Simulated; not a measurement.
# Ba2Te, a composed functional: a self-consistent calculation at fixed positions

Program: an electronic-structure code (development build), plane waves with its own PAW datasets. The cell is a known structure type with other elements put in, then strained and with its atoms displaced. It was generated, and needn't be a real material.

## Input

Lengths are in Å, energies in eV and positions fractional. Keys for the starting density, mixing and convergence are left out.

```yaml
crystal:
  lattice:
    - [2.175154, 3.862833, 0.030224]
    - [-2.194517, 3.874012, -0.009241]
    - [0.079673, -2.556473, 8.185229]
  atoms:
    - { symbol: Ba, position: [0.30024, 0.25374, 0.809167] }
    - { symbol: Ba, position: [0.731866, 0.746919, 0.177535] }
    - { symbol: Te, position: [0.00471, 0.982454, 0.024696] }
kpoints:
  mp_grid: { grid: [5, 5, 3], shift: [0.0, 0.5, 0.5] }
magnetization:
  spin_polarized: false
scf:
  occupations: { method: fermi_dirac }
  lower_state_search: "off"
hamiltonian:
  pseudopotentials: { kind: paw }
  xc: { exchange: r2scan, correlation: pbe }
basis:
  ecutwfc: 500
```

## Result

- Free energy: -18922.6104 eV per cell, -6307.5368 eV per atom (its zero depends on the PAW datasets)
- Energy extrapolated to zero smearing: -18922.5682 eV per cell
- Valence electrons: 36
- k-points at the start of the run: 38
- Spin: not polarised

Electrons near each atom are the smooth valence density's integral over a sphere (radii in Å: Ba 1.40, Te 1.40). The spheres may overlap, only waves up to 11 Å⁻¹ are summed, and the values aren't ionic charges.

| Atom | Electrons |
|---|---|
| Ba 1 | 7.49 |
| Ba 2 | 7.65 |
| Te 3 | 14.63 |

Long-wave Fourier components of the smooth valence density, as its integral over the cell times exp(-iG·r), in electrons:

| h k l | d, Å | Re | Im |
|---|---|---|---|
| 0 0 1 | 8.191 | 21.4 | -2.02 |
| 0 0 2 | 4.096 | 4.31 | -4.23 |
| 1 1 -1 | 3.818 | 9.34 | 2.86 |
| 1 0 0 | 3.762 | 9.22 | -0.08 |
| 0 1 0 | 3.760 | 11.0 | 1.29 |
| 1 1 0 | 3.696 | 1.95 | 1.82 |
| 0 1 -1 | 3.655 | 2.05 | 3.29 |
| 1 0 -1 | 3.608 | 1.95 | 2.66 |
| 1 1 -2 | 3.265 | 15.9 | 2.73 |
| 1 0 1 | 3.256 | 16.3 | -2.24 |
| 0 1 1 | 3.221 | 17.1 | -0.18 |
| 1 1 1 | 3.048 | 5.29 | -0.45 |
| 0 1 -2 | 3.032 | 3.68 | 4.33 |
| 1 0 -2 | 2.978 | 5.21 | 3.32 |

This state isn't known to be the ground state.
